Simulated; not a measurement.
# SLi2, PBE: a self-consistent calculation at fixed positions

Program: an electronic-structure code (development build), plane waves with its own PAW datasets. The cell is a known structure type with other elements put in, then strained and with its atoms displaced. It was generated, and needn't be a real material.

## Input

Lengths are in Å, energies in eV and positions fractional. Keys for the starting density, mixing and convergence are left out.

```yaml
crystal:
  lattice:
    - [-0.010939, 2.881198, 2.879443]
    - [2.876489, -0.017363, 2.885867]
    - [2.863142, 2.874274, -0.004016]
  atoms:
    - { symbol: S, position: [0.905743, 0.981752, 0.065325] }
    - { symbol: Li, position: [0.351976, 0.203058, 0.276011] }
    - { symbol: Li, position: [0.880221, 0.653516, 0.707638] }
kpoints:
  mp_grid: { grid: [5, 5, 5], shift: [0.5, 0.0, 0.0] }
magnetization:
  spin_polarized: false
scf:
  occupations: { method: fermi_dirac }
  lower_state_search: "off"
hamiltonian:
  pseudopotentials: { kind: paw }
  xc: pbe
basis:
  ecutwfc: 420
```

## Result

- Free energy: -1314.3176 eV per cell, -438.1059 eV per atom (its zero depends on the PAW datasets)
- Energy extrapolated to zero smearing: -1314.3176 eV per cell
- Valence electrons: 12
- k-points at the start of the run: 63
- Spin: not polarised

Electrons near each atom are the smooth valence density's integral over a sphere (radii in Å: S 1.32, Li 1.40). The spheres may overlap, only waves up to 11 Å⁻¹ are summed, and the values aren't ionic charges.

| Atom | Electrons |
|---|---|
| S 1 | 5.49 |
| Li 2 | 3.39 |
| Li 3 | 2.99 |

Long-wave Fourier components of the smooth valence density, as its integral over the cell times exp(-iG·r), in electrons:

| h k l | d, Å | Re | Im |
|---|---|---|---|
| 0 1 0 | 3.342 | 2.71 | 0.09 |
| 1 0 0 | 3.332 | 2.91 | 1.67 |
| 0 0 1 | 3.322 | 2.13 | -1.36 |
| 1 1 1 | 3.316 | 4.14 | 0.71 |
| 1 0 1 | 2.886 | -0.32 | 2.73 |
| 1 1 0 | 2.885 | -1.58 | 2.66 |
| 0 1 1 | 2.875 | -0.57 | -2.40 |
| 1 -1 0 | 2.046 | 1.79 | -2.31 |
| 0 1 -1 | 2.044 | 3.50 | 1.60 |
| 1 2 1 | 2.037 | 3.47 | 0.93 |
| 2 1 1 | 2.037 | 2.22 | -1.79 |
| 1 0 -1 | 2.036 | 2.41 | -1.35 |
| 1 1 2 | 2.029 | 3.43 | -0.59 |
| 1 -1 1 | 1.746 | 0.31 | 0.01 |

This state isn't known to be the ground state.
